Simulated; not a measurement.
# S2LaKSe, r2SCAN: a self-consistent calculation at fixed positions

Program: an electronic-structure code (development build), plane waves with its own PAW datasets. The cell is a crystal's, with a point defect. It was generated, and needn't be a real material.

## Input

Lengths are in Å, energies in eV and positions fractional. Keys for the starting density, mixing and convergence are left out.

```yaml
crystal:
  lattice:
    - [4.550198, -0.034109, -0.001938]
    - [-2.304638, 3.987034, 0.011992]
    - [-2.288267, 1.362195, 7.917679]
  atoms:
    - { symbol: S, position: [0.197085, 0.740006, 0.717367] }
    - { symbol: S, position: [0.76602, 0.247188, 0.280581] }
    - { symbol: La, position: [0.514933, 0.478115, 0.498459] }
    - { symbol: K, position: [0.98528, 0.985474, 0.991863] }
    - { symbol: Se, position: [0.479172, 0.568714, 0.17466] }
kpoints:
  mp_grid: { grid: [5, 5, 3], shift: [0.5, 0.0, 0.0] }
magnetization:
  spin_polarized: false
scf:
  occupations: { method: fermi_dirac }
  lower_state_search: "off"
hamiltonian:
  pseudopotentials: { kind: paw }
  xc: r2scan
basis:
  ecutwfc: 500
```

## Result

- Free energy: -15102.9928 eV per cell, -3020.5986 eV per atom (its zero depends on the PAW datasets)
- Energy extrapolated to zero smearing: -15102.9881 eV per cell
- Valence electrons: 48
- k-points at the start of the run: 38
- Spin: not polarised

Electrons near each atom are the smooth valence density's integral over a sphere (radii in Å: S 1.32, La 1.40, K 1.40, Se 1.40). The spheres may overlap, only waves up to 11 Å⁻¹ are summed, and the values aren't ionic charges.

| Atom | Electrons |
|---|---|
| S 1 | 5.24 |
| S 2 | 5.32 |
| La 3 | 8.18 |
| K 4 | 7.92 |
| Se 5 | 15.28 |

Long-wave Fourier components of the smooth valence density, as its integral over the cell times exp(-iG·r), in electrons:

| h k l | d, Å | Re | Im |
|---|---|---|---|
| 0 0 1 | 7.913 | 3.59 | -13.0 |
| 0 0 2 | 3.957 | -2.59 | -9.63 |
| 1 -1 -1 | 3.921 | -0.48 | 13.9 |
| 0 1 0 | 3.912 | -11.2 | 5.18 |
| 1 0 0 | 3.871 | -10.4 | -0.47 |
| 0 1 1 | 3.771 | 3.77 | 13.7 |
| 1 -1 0 | 3.764 | 14.7 | 4.88 |
| 1 0 -1 | 3.722 | 0.07 | -12.8 |
| 1 -1 -2 | 3.307 | 5.22 | 3.00 |
| 0 1 -1 | 3.291 | 7.09 | -6.25 |
| 1 0 1 | 3.275 | 9.01 | 10.7 |
| 0 1 2 | 3.054 | 12.8 | 5.70 |
| 1 -1 1 | 3.042 | 13.0 | -4.29 |
| 1 0 -2 | 3.021 | 9.51 | -7.25 |

This state isn't known to be the ground state.
